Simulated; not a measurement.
# Ce2H2Si2Tl2, r2SCAN: a self-consistent calculation at fixed positions

Program: an electronic-structure code (development build), plane waves with its own PAW datasets. The cell is a known structure type with other elements put in, then strained and with its atoms displaced. It was generated, and needn't be a real material.

## Input

Lengths are in Å, energies in eV and positions fractional. Keys for the starting density, mixing and convergence are left out.

```yaml
crystal:
  lattice:
    - [4.368117, 0.133566, -0.098307]
    - [0.133566, 4.439417, 0.073523]
    - [-0.188219, 0.140767, 8.430167]
  atoms:
    - { symbol: Ce, position: [0.312167, 0.235801, 0.649603] }
    - { symbol: Ce, position: [0.75986, 0.752331, 0.310969] }
    - { symbol: H, position: [0.231366, 0.769422, 0.525739] }
    - { symbol: H, position: [0.79061, 0.218593, 0.499826] }
    - { symbol: Si, position: [0.197805, 0.172619, 0.14808] }
    - { symbol: Si, position: [0.785277, 0.778247, 0.825752] }
    - { symbol: Tl, position: [0.734974, 0.225401, 0.033013] }
    - { symbol: Tl, position: [0.210884, 0.700876, 0.982389] }
kpoints:
  mp_grid: { grid: [4, 4, 2], shift: [0.5, 0.5, 0.5] }
magnetization:
  spin_polarized: false
scf:
  occupations: { method: fermi_dirac, width: 0.0248 }
  lower_state_search: standard
hamiltonian:
  pseudopotentials: { kind: paw }
  xc: r2scan
basis:
  ecutwfc: 500
```

## Result

- Free energy: -37403.3074 eV per cell, -4675.4134 eV per atom (its zero depends on the PAW datasets)
- Energy extrapolated to zero smearing: -37403.2802 eV per cell
- Valence electrons: 60
- k-points at the start of the run: 16
- Spin: not polarised

Electrons near each atom are the smooth valence density's integral over a sphere (radii in Å: Ce 1.40, H 0.66, Si 1.40, Tl 1.40). The spheres may overlap, only waves up to 11 Å⁻¹ are summed, and the values aren't ionic charges.

| Atom | Electrons |
|---|---|
| Ce 1 | 9.20 |
| Ce 2 | 9.25 |
| H 3 | 0.63 |
| H 4 | 0.62 |
| Si 5 | 3.78 |
| Si 6 | 3.48 |
| Tl 7 | 11.81 |
| Tl 8 | 11.78 |

Long-wave Fourier components of the smooth valence density, as its integral over the cell times exp(-iG·r), in electrons:

| h k l | d, Å | Re | Im |
|---|---|---|---|
| 0 0 1 | 8.420 | 15.1 | -1.93 |
| 0 1 0 | 4.431 | 1.22 | -0.06 |
| 1 0 0 | 4.359 | 0.60 | 0.83 |
| 0 0 2 | 4.210 | 9.85 | -4.17 |
| 0 1 1 | 3.980 | 4.12 | 0.44 |
| 1 0 -1 | 3.946 | -7.69 | 3.16 |
| 0 1 -1 | 3.865 | -6.55 | 1.69 |
| 1 0 1 | 3.800 | 13.0 | -1.12 |
| 1 1 0 | 3.208 | 3.21 | 7.17 |
| 0 1 2 | 3.107 | -15.3 | -3.94 |
| 1 0 -2 | 3.101 | 6.82 | -5.12 |
| 1 -1 0 | 3.016 | -4.56 | -1.54 |
| 1 1 -1 | 3.006 | 16.1 | 4.35 |
| 0 1 -2 | 3.000 | 11.7 | -0.48 |

This state isn't known to be the ground state.
